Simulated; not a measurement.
# Ni2Si4, a composed functional: a self-consistent calculation at fixed positions

Program: an electronic-structure code (development build), plane waves with its own PAW datasets. The cell is a known structure type with other elements put in, at an estimated volume. It was generated, and needn't be a real material.

## Input

Lengths are in Å, energies in eV and positions fractional. Keys for the starting density, mixing and convergence are left out.

```yaml
crystal:
  lattice:
    - [0.0, 4.466212, 0.0]
    - [0.0, -2.233106, 4.120882]
    - [3.882967, 2.233106, 0.0]
  atoms:
    - { symbol: Ni, position: [0.0, 0.0, 0.0] }
    - { symbol: Ni, position: [0.25, 0.5, 0.5] }
    - { symbol: Si, position: [0.67, 0.0, 0.66] }
    - { symbol: Si, position: [0.33, 0.0, 0.34] }
    - { symbol: Si, position: [0.58, 0.5, 0.84] }
    - { symbol: Si, position: [0.92, 0.5, 0.16] }
kpoints:
  mp_grid: { grid: [3, 3, 3], shift: [0, 0, 0] }
magnetization:
  spin_polarized: false
scf:
  occupations: { method: gaussian, width: 0.2727 }
hamiltonian:
  pseudopotentials: { kind: paw }
  xc:
    exchange: pbe
    correlation: pbe
    exx: { coeff: 0.225, omega: 0.257 }
basis:
  ecutwfc: 420
```

## Result

The hybrid ran on the mesh above. Its free energy and density were then corrected to a 5×5×5 mesh, by adding the change that a PBE run showed between the two meshes.

- Free energy: -14220.0780 eV per cell, -2370.0130 eV per atom (its zero depends on the PAW datasets)
- Valence electrons: 52
- k-points at the start of the run: 8
- Spin: not polarised

Electrons near each atom are the smooth valence density's integral over a sphere (radii in Å: Ni 1.38, Si 1.40). The spheres may overlap, only waves up to 11 Å⁻¹ are summed, and the values aren't ionic charges.

| Atom | Electrons |
|---|---|
| Ni 1 | 18.14 |
| Ni 2 | 18.14 |
| Si 3 | 3.74 |
| Si 4 | 3.74 |
| Si 5 | 3.74 |
| Si 6 | 3.74 |

Long-wave Fourier components of the smooth valence density, as its integral over the cell times exp(-iG·r), in electrons:

| h k l | d, Å | Re | Im |
|---|---|---|---|
| 1 0 0 | 3.504 | 13.1 | -13.1 |
| 1 0 1 | 3.504 | 13.1 | 13.1 |
| 1 -1 0 | 3.504 | 13.1 | 13.1 |
| 1 -1 1 | 3.504 | 13.1 | -13.1 |
| 0 1 1 | 2.826 | 24.7 | 0.00 |
| 0 1 -1 | 2.826 | 24.7 | 0.00 |
| 1 1 0 | 2.240 | 11.3 | 11.3 |
| 1 1 1 | 2.240 | 11.3 | -11.3 |
| 1 -2 0 | 2.240 | 11.3 | -11.3 |
| 1 -2 1 | 2.240 | 11.3 | 11.3 |
| 1 0 2 | 2.161 | 11.5 | -11.5 |
| 1 0 -1 | 2.161 | 11.5 | 11.5 |
| 1 -1 2 | 2.161 | 11.5 | 11.5 |
| 1 -1 -1 | 2.161 | 11.5 | -11.5 |

This state isn't known to be the ground state.
